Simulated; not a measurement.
# Bi4La2Au2, a composed functional: a self-consistent calculation at fixed positions

Program: an electronic-structure code (development build), plane waves with its own PAW datasets. The cell is strained, with displaced atoms. It was generated, and needn't be a real material.

## Input

Lengths are in Å, energies in eV and positions fractional. Keys for the starting density, mixing and convergence are left out.

```yaml
crystal:
  lattice:
    - [4.693427, -0.029421, 0.039468]
    - [-0.029421, 4.630322, -0.084274]
    - [0.084827, -0.181127, 9.857782]
  atoms:
    - { symbol: Bi, position: [0.257832, 0.26892, 0.811333] }
    - { symbol: Bi, position: [0.739654, 0.794527, 0.166691] }
    - { symbol: La, position: [0.70592, 0.763288, 0.780767] }
    - { symbol: La, position: [0.251839, 0.301914, 0.23482] }
    - { symbol: Bi, position: [0.789955, 0.253394, 0.502983] }
    - { symbol: Bi, position: [0.223002, 0.754498, 0.497593] }
    - { symbol: Au, position: [0.748368, 0.259174, 0.001493] }
    - { symbol: Au, position: [0.230127, 0.753395, 0.003517] }
kpoints:
  mp_grid: { grid: [4, 4, 2], shift: [0.0, 0.0, 0.5] }
magnetization:
  spin_polarized: false
scf:
  occupations: { method: fermi_dirac, width: 0.0469 }
  lower_state_search: "off"
hamiltonian:
  pseudopotentials: { kind: paw }
  xc: { exchange: { rpbe: 0.84, rpw86: 0.16 }, correlation: vwn5 }
basis:
  ecutwfc: 420
```

## Result

- Free energy: -89293.8836 eV per cell, -11161.7354 eV per atom (its zero depends on the PAW datasets)
- Energy extrapolated to zero smearing: -89293.8699 eV per cell
- Valence electrons: 120
- k-points at the start of the run: 16
- Spin: not polarised

Electrons near each atom are the smooth valence density's integral over a sphere (radii in Å: Bi 1.40, La 1.40, Au 1.40). The spheres may overlap, only waves up to 11 Å⁻¹ are summed, and the values aren't ionic charges.

| Atom | Electrons |
|---|---|
| Bi 1 | 13.02 |
| Bi 2 | 13.06 |
| La 3 | 8.31 |
| La 4 | 8.28 |
| Bi 5 | 12.94 |
| Bi 6 | 12.95 |
| Au 7 | 18.01 |
| Au 8 | 18.01 |

Long-wave Fourier components of the smooth valence density, as its integral over the cell times exp(-iG·r), in electrons:

| h k l | d, Å | Re | Im |
|---|---|---|---|
| 0 0 1 | 9.852 | 23.3 | 0.20 |
| 0 0 2 | 4.926 | 26.6 | -1.62 |
| 1 0 0 | 4.693 | 3.17 | -0.35 |
| 0 1 0 | 4.628 | -0.37 | 0.00 |
| 1 0 1 | 4.264 | 2.53 | 0.62 |
| 0 1 -1 | 4.249 | -6.72 | 2.96 |
| 1 0 -1 | 4.209 | -9.86 | 3.71 |
| 0 1 1 | 4.131 | 7.33 | 0.59 |
| 0 1 -2 | 3.436 | -10.5 | 4.55 |
| 1 0 2 | 3.426 | 18.8 | 1.95 |
| 1 0 -2 | 3.370 | -4.37 | 2.70 |
| 1 -1 0 | 3.315 | -16.8 | 4.27 |
| 0 1 2 | 3.313 | 10.7 | -0.32 |
| 0 0 3 | 3.284 | -12.5 | -4.05 |

This state isn't known to be the ground state.
